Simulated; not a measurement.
# Tl2Fe2Cl4, LDA: a self-consistent calculation at fixed positions

Program: an electronic-structure code (development build), plane waves with its own PAW datasets. The cell is a known structure type with other elements put in, at an estimated volume. It was generated, and needn't be a real material.

## Input

Lengths are in Å, energies in eV and positions fractional. Keys for the starting density, mixing and convergence are left out.

```yaml
crystal:
  lattice:
    - [0.0, 5.51578559, 0.0]
    - [6.05492351, -2.75789279, 0.0]
    - [2.84425878, 2.75789279, -6.32431564]
  atoms:
    - { symbol: Tl, position: [0.034, 0.709, 0.641] }
    - { symbol: Tl, position: [0.966, 0.291, 0.359] }
    - { symbol: Fe, position: [0.254, 0.0, 0.0], spin: 4, spin_axis: [0.06561, -0.47229, 0.879] }
    - { symbol: Fe, position: [0.746, 0.0, 0.0], spin: 4, spin_axis: [0.11989, -0.98088, -0.15328] }
    - { symbol: Cl, position: [0.259, 0.219, 0.701] }
    - { symbol: Cl, position: [0.741, 0.781, 0.299] }
    - { symbol: Cl, position: [0.416, 0.74, 0.908] }
    - { symbol: Cl, position: [0.584, 0.26, 0.092] }
kpoints:
  mp_grid: { grid: [4, 3, 3], shift: [0.5, 0.0, 0.5] }
magnetization:
  noncollinear: true
  spin_orbit: false
scf:
  occupations: { method: fermi_dirac }
hamiltonian:
  pseudopotentials: { kind: paw }
  xc: lda
basis:
  ecutwfc: 420
```

## Result

- Free energy: -35311.9994 eV per cell, -4413.9999 eV per atom (its zero depends on the PAW datasets)
- Energy extrapolated to zero smearing: -35311.8976 eV per cell
- Valence electrons: 86
- k-points at the start of the run: 18
- Spin: spinor wavefunctions
- Total spin moment of the cell: about (0.7, -5.4, 2.7) μB

Electrons near each atom are the smooth valence density's integral over a sphere (radii in Å: Tl 1.40, Fe 1.40, Cl 1.28). The spheres may overlap, only waves up to 11 Å⁻¹ are summed, and the values aren't ionic charges. The spin moments are the program's own, under a smooth weight round each atom that overlaps its neighbours', so an atom can show some of a neighbour's spin and they needn't add up to the total.

| Atom | Electrons | Spin moment (x, y, z), μB |
|---|---|---|
| Tl 1 | 11.10 | 0.00, 0.02, -0.01 |
| Tl 2 | 11.10 | 0.00, 0.02, -0.01 |
| Fe 3 | 15.44 | 0.32, -2.47, 1.24 |
| Fe 4 | 15.44 | 0.32, -2.47, 1.23 |
| Cl 5 | 6.19 | 0.01, -0.09, 0.04 |
| Cl 6 | 6.19 | 0.01, -0.09, 0.04 |
| Cl 7 | 6.21 | 0.01, -0.10, 0.05 |
| Cl 8 | 6.21 | 0.01, -0.10, 0.05 |

Long-wave Fourier components of the smooth valence density, as its integral over the cell times exp(-iG·r), in electrons:

| h k l | d, Å | Re | Im |
|---|---|---|---|
| 0 0 1 | 6.324 | 21.8 | 0.00 |
| 0 1 0 | 5.522 | 24.7 | 0.00 |
| 0 1 1 | 5.399 | 19.4 | 0.00 |
| 1 -1 0 | 4.912 | -4.01 | 0.00 |
| 1 0 1 | 4.912 | -4.01 | 0.00 |
| 1 0 0 | 4.336 | 8.13 | 0.00 |
| 1 -1 1 | 4.336 | 8.13 | 0.00 |
| 1 0 2 | 3.542 | -10.6 | 0.00 |
| 1 -1 -1 | 3.542 | -10.6 | 0.00 |
| 0 1 -1 | 3.507 | 34.9 | 0.00 |
| 0 1 2 | 3.413 | 26.3 | 0.00 |
| 1 1 1 | 3.240 | -1.32 | 0.00 |
| 1 -2 0 | 3.240 | -1.32 | 0.00 |
| 0 0 2 | 3.162 | 17.5 | 0.00 |

This state isn't known to be the ground state.
